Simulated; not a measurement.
# Sm4Se3O4, PBE: a self-consistent calculation at fixed positions

Program: an electronic-structure code (development build), plane waves with its own PAW datasets. The cell is strained, with displaced atoms. It was generated, and needn't be a real material.

## Input

Lengths are in Å, energies in eV and positions fractional. Keys for the starting density, mixing and convergence are left out.

```yaml
crystal:
  lattice:
    - [-8.612049, 0.041121, -0.014114]
    - [0.019288, -4.060552, 0.094161]
    - [0.000972, 1.879271, 6.382089]
  atoms:
    - { symbol: Sm, position: [0.999606, 0.017208, 0.979716] }
    - { symbol: Sm, position: [0.508307, 0.037605, 0.04506] }
    - { symbol: Sm, position: [0.766457, 0.704668, 0.380227] }
    - { symbol: Sm, position: [0.228251, 0.691653, 0.363044] }
    - { symbol: Se, position: [0.664482, 0.343351, 0.728679] }
    - { symbol: Se, position: [0.345974, 0.347159, 0.698404] }
    - { symbol: Se, position: [0.003282, 0.340297, 0.635938] }
    - { symbol: O, position: [0.76749, 0.14862, 0.192659] }
    - { symbol: O, position: [0.280612, 0.087616, 0.175851] }
    - { symbol: O, position: [0.009083, 0.568135, 0.181818] }
    - { symbol: O, position: [0.52561, 0.630673, 0.225812] }
kpoints:
  mp_grid: { grid: [2, 5, 3], shift: [0.0, 0.0, 0.0] }
magnetization:
  spin_polarized: false
scf:
  occupations: { method: fermi_dirac }
  lower_state_search: "off"
hamiltonian:
  pseudopotentials: { kind: paw }
  xc: pbe
basis:
  ecutwfc: 420
```

## Result

- Free energy: -51655.0619 eV per cell, -4695.9147 eV per atom (its zero depends on the PAW datasets)
- Energy extrapolated to zero smearing: -51653.5595 eV per cell
- Valence electrons: 136
- k-points at the start of the run: 16
- Spin: not polarised

Electrons near each atom are the smooth valence density's integral over a sphere (radii in Å: Sm 1.40, Se 1.40, O 0.95). The spheres may overlap, only waves up to 11 Å⁻¹ are summed, and the values aren't ionic charges.

| Atom | Electrons |
|---|---|
| Sm 1 | 13.63 |
| Sm 2 | 13.77 |
| Sm 3 | 13.68 |
| Sm 4 | 13.69 |
| Se 5 | 14.92 |
| Se 6 | 14.88 |
| Se 7 | 15.01 |
| O 8 | 5.62 |
| O 9 | 5.65 |
| O 10 | 5.65 |
| O 11 | 5.62 |

Long-wave Fourier components of the smooth valence density, as its integral over the cell times exp(-iG·r), in electrons:

| h k l | d, Å | Re | Im |
|---|---|---|---|
| 1 0 0 | 8.612 | 1.84 | 1.76 |
| 0 0 1 | 6.424 | -0.64 | -3.68 |
| 1 0 -1 | 5.156 | -5.55 | 1.78 |
| 1 0 1 | 5.142 | -6.67 | 1.02 |
| 2 0 0 | 4.306 | 3.00 | -0.81 |
| 0 1 0 | 3.922 | -7.50 | -15.8 |
| 0 1 -1 | 3.818 | -8.08 | 7.36 |
| 1 -1 0 | 3.583 | -2.51 | -2.70 |
| 2 0 -1 | 3.582 | 26.4 | -13.2 |
| 2 0 1 | 3.572 | 26.1 | 9.53 |
| 1 1 0 | 3.556 | -0.32 | 2.45 |
| 1 -1 1 | 3.501 | 0.91 | 2.79 |
| 1 1 -1 | 3.480 | 6.86 | -4.54 |
| 0 0 2 | 3.212 | -19.5 | -17.3 |

This state isn't known to be the ground state.
